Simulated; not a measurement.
# NiO, a composed functional: a self-consistent calculation at fixed positions

Program: an electronic-structure code (development build), plane waves with its own PAW datasets. The cell is a known structure type with other elements put in, then strained and with its atoms displaced. It was generated, and needn't be a real material.

## Input

Lengths are in Å, energies in eV and positions fractional. Keys for the starting density, mixing and convergence are left out.

```yaml
crystal:
  lattice:
    - [0.033793, 2.02665, 1.980359]
    - [2.030618, 0.011973, 2.00218]
    - [2.039245, 2.057098, 0.003346]
  atoms:
    - { symbol: Ni, position: [0.992474, 0.979355, 0.964128], spin: 2.0 }
    - { symbol: O, position: [0.513384, 0.539617, 0.430726], spin: 0.0 }
kpoints:
  mp_grid: { grid: [8, 8, 8], shift: [0, 0, 0] }
magnetization:
  spin_polarized: true
scf:
  occupations: { method: gaussian, width: 0.1328 }
hamiltonian:
  pseudopotentials: { kind: paw }
  xc:
    exchange: pbe
    correlation: pbe
    exx: { coeff: 0.447, omega: 0.311 }
basis:
  ecutwfc: 420
```

## Result

- Free energy: -6404.7251 eV per cell, -3202.3626 eV per atom (its zero depends on the PAW datasets)
- Energy extrapolated to zero smearing: -6404.7251 eV per cell
- Valence electrons: 24
- k-points at the start of the run: 260
- Spin: collinear
- Total spin moment of the cell: about 2.0 μB

Electrons near each atom are the smooth valence density's integral over a sphere (radii in Å: Ni 1.38, O 0.95). The spheres may overlap, only waves up to 11 Å⁻¹ are summed, and the values aren't ionic charges. The spin moments are the program's own, from other spheres that don't overlap.

| Atom | Electrons | Spin moment, μB |
|---|---|---|
| Ni 1 | 18.13 | 1.70 |
| O 2 | 5.94 | 0.21 |

Long-wave Fourier components of the smooth valence density, as its integral over the cell times exp(-iG·r), in electrons:

| h k l | d, Å | Re | Im |
|---|---|---|---|
| 1 1 1 | 2.344 | 7.14 | 4.25 |
| 0 0 1 | 2.339 | 8.12 | 1.05 |
| 0 1 0 | 2.327 | 8.06 | 2.45 |
| 1 0 0 | 2.293 | 7.99 | 0.86 |
| 1 0 1 | 2.035 | 13.2 | 3.95 |
| 0 1 1 | 2.018 | 13.0 | 4.26 |
| 1 1 0 | 1.989 | 13.2 | 0.85 |
| 1 1 2 | 1.448 | 7.56 | 5.30 |
| 0 1 -1 | 1.429 | 8.65 | -1.73 |
| 1 2 1 | 1.426 | 7.96 | 3.52 |
| 1 -1 0 | 1.418 | 8.89 | -0.35 |
| 2 1 1 | 1.416 | 8.19 | 3.22 |
| 1 0 -1 | 1.408 | 8.51 | -2.06 |
| 1 0 2 | 1.233 | 4.48 | 2.09 |

This state isn't known to be the ground state.
